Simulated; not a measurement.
# Ag2Sb2Ba2, PBE: a self-consistent calculation at fixed positions

Program: an electronic-structure code (development build), plane waves with its own PAW datasets. The cell is strained, with displaced atoms. It was generated, and needn't be a real material.

## Input

Lengths are in Å, energies in eV and positions fractional. Keys for the starting density, mixing and convergence are left out.

```yaml
crystal:
  lattice:
    - [2.496148, 4.23324, 0.077748]
    - [-2.414796, 4.186272, 0.044342]
    - [0.063378, 0.133734, 9.02846]
  atoms:
    - { symbol: Ag, position: [0.000932, 0.003522, 0.00107] }
    - { symbol: Ag, position: [0.013015, 0.963578, 0.512463] }
    - { symbol: Sb, position: [0.315716, 0.35039, 0.73096] }
    - { symbol: Sb, position: [0.6938, 0.644913, 0.245673] }
    - { symbol: Ba, position: [0.341745, 0.33117, 0.261144] }
    - { symbol: Ba, position: [0.651175, 0.675026, 0.743288] }
kpoints:
  mp_grid: { grid: [4, 4, 2], shift: [0.5, 0.5, 0.0] }
magnetization:
  spin_polarized: false
scf:
  occupations: { method: fermi_dirac }
  lower_state_search: "off"
hamiltonian:
  pseudopotentials: { kind: paw }
  xc: pbe
basis:
  ecutwfc: 420
```

## Result

- Free energy: -40046.7079 eV per cell, -6674.4513 eV per atom (its zero depends on the PAW datasets)
- Energy extrapolated to zero smearing: -40046.6645 eV per cell
- Valence electrons: 88
- k-points at the start of the run: 16
- Spin: not polarised

Electrons near each atom are the smooth valence density's integral over a sphere (radii in Å: Ag 1.40, Sb 1.40, Ba 1.40). The spheres may overlap, only waves up to 11 Å⁻¹ are summed, and the values aren't ionic charges.

| Atom | Electrons |
|---|---|
| Ag 1 | 17.86 |
| Ag 2 | 17.89 |
| Sb 3 | 13.30 |
| Sb 4 | 13.29 |
| Ba 5 | 7.61 |
| Ba 6 | 7.61 |

Long-wave Fourier components of the smooth valence density, as the integral over the cell of the density times exp(-iG·r), in electrons:

| h k l | d, Å | Re | Im |
|---|---|---|---|
| 0 0 1 | 9.025 | -2.22 | 1.21 |
| 0 0 2 | 4.513 | -3.73 | -5.74 |
| 1 0 0 | 4.276 | 16.0 | -1.23 |
| 1 1 0 | 4.208 | 13.7 | 1.97 |
| 0 1 0 | 4.206 | 11.5 | 3.03 |
| 1 0 1 | 3.905 | 12.5 | 2.98 |
| 1 1 1 | 3.857 | -8.65 | -2.65 |
| 1 0 -1 | 3.825 | -10.8 | 2.36 |
| 0 1 1 | 3.817 | 9.23 | -0.79 |
| 0 1 -1 | 3.808 | -6.71 | -3.74 |
| 1 1 -1 | 3.772 | 10.5 | -5.33 |
| 1 0 2 | 3.146 | 35.9 | -2.77 |
| 1 1 2 | 3.123 | 39.4 | 0.69 |
| 0 1 2 | 3.082 | 39.2 | 1.79 |

This state isn't known to be the ground state.
